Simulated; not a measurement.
# YZn, r2SCAN: a self-consistent calculation at fixed positions

Program: an electronic-structure code (development build), plane waves with its own PAW datasets. The cell matches entry 1527222 of the Crystallography Open Database, at 0.984 times its volume per atom.

## Input

Lengths are in Å, energies in eV and positions fractional. Keys for the starting density, mixing and convergence are left out.

```yaml
crystal:
  lattice:
    - [3.557581, 0.0, 0.0]
    - [0.0, 3.557581, 0.0]
    - [0.0, 0.0, 3.557581]
  atoms:
    - { symbol: "Y", position: [0.0, 0.0, 0.0] }
    - { symbol: Zn, position: [0.5, 0.5, 0.5] }
kpoints:
  mp_grid: { grid: [5, 5, 5], shift: [0.0, 0.0, 0.0] }
magnetization:
  spin_polarized: false
scf:
  occupations: { method: fermi_dirac }
  lower_state_search: "off"
hamiltonian:
  pseudopotentials: { kind: paw }
  xc: r2scan
basis:
  ecutwfc: 500
```

## Result

- Free energy: -7186.1869 eV per cell, -3593.0935 eV per atom (its zero depends on the PAW datasets)
- Energy extrapolated to zero smearing: -7186.1498 eV per cell
- Valence electrons: 23
- k-points at the start of the run: 10
- Spin: not polarised

Electrons near each atom are the smooth valence density's integral over a sphere (radii in Å: Y 1.40, Zn 1.40). The spheres may overlap, only waves up to 11 Å⁻¹ are summed, and the values aren't ionic charges.

| Atom | Electrons |
|---|---|
| Y 1 | 8.89 |
| Zn 2 | 11.29 |

Long-wave Fourier components of the smooth valence density, as its integral over the cell times exp(-iG·r), in electrons:

| h k l | d, Å | Re | Im |
|---|---|---|---|
| 0 0 1 | 3.558 | -3.05 | 0.00 |
| 0 1 0 | 3.558 | -3.05 | 0.00 |
| 1 0 0 | 3.558 | -3.05 | 0.00 |
| 0 1 1 | 2.516 | 11.7 | 0.00 |
| 0 1 -1 | 2.516 | 11.7 | 0.00 |
| 1 0 1 | 2.516 | 11.7 | 0.00 |
| 1 0 -1 | 2.516 | 11.7 | 0.00 |
| 1 1 0 | 2.516 | 11.7 | 0.00 |
| 1 -1 0 | 2.516 | 11.7 | 0.00 |
| 1 1 1 | 2.054 | -3.36 | 0.00 |
| 1 1 -1 | 2.054 | -3.36 | 0.00 |
| 1 -1 1 | 2.054 | -3.36 | 0.00 |
| 1 -1 -1 | 2.054 | -3.36 | 0.00 |
| 0 0 2 | 1.779 | 7.95 | 0.00 |

This state isn't known to be the ground state.
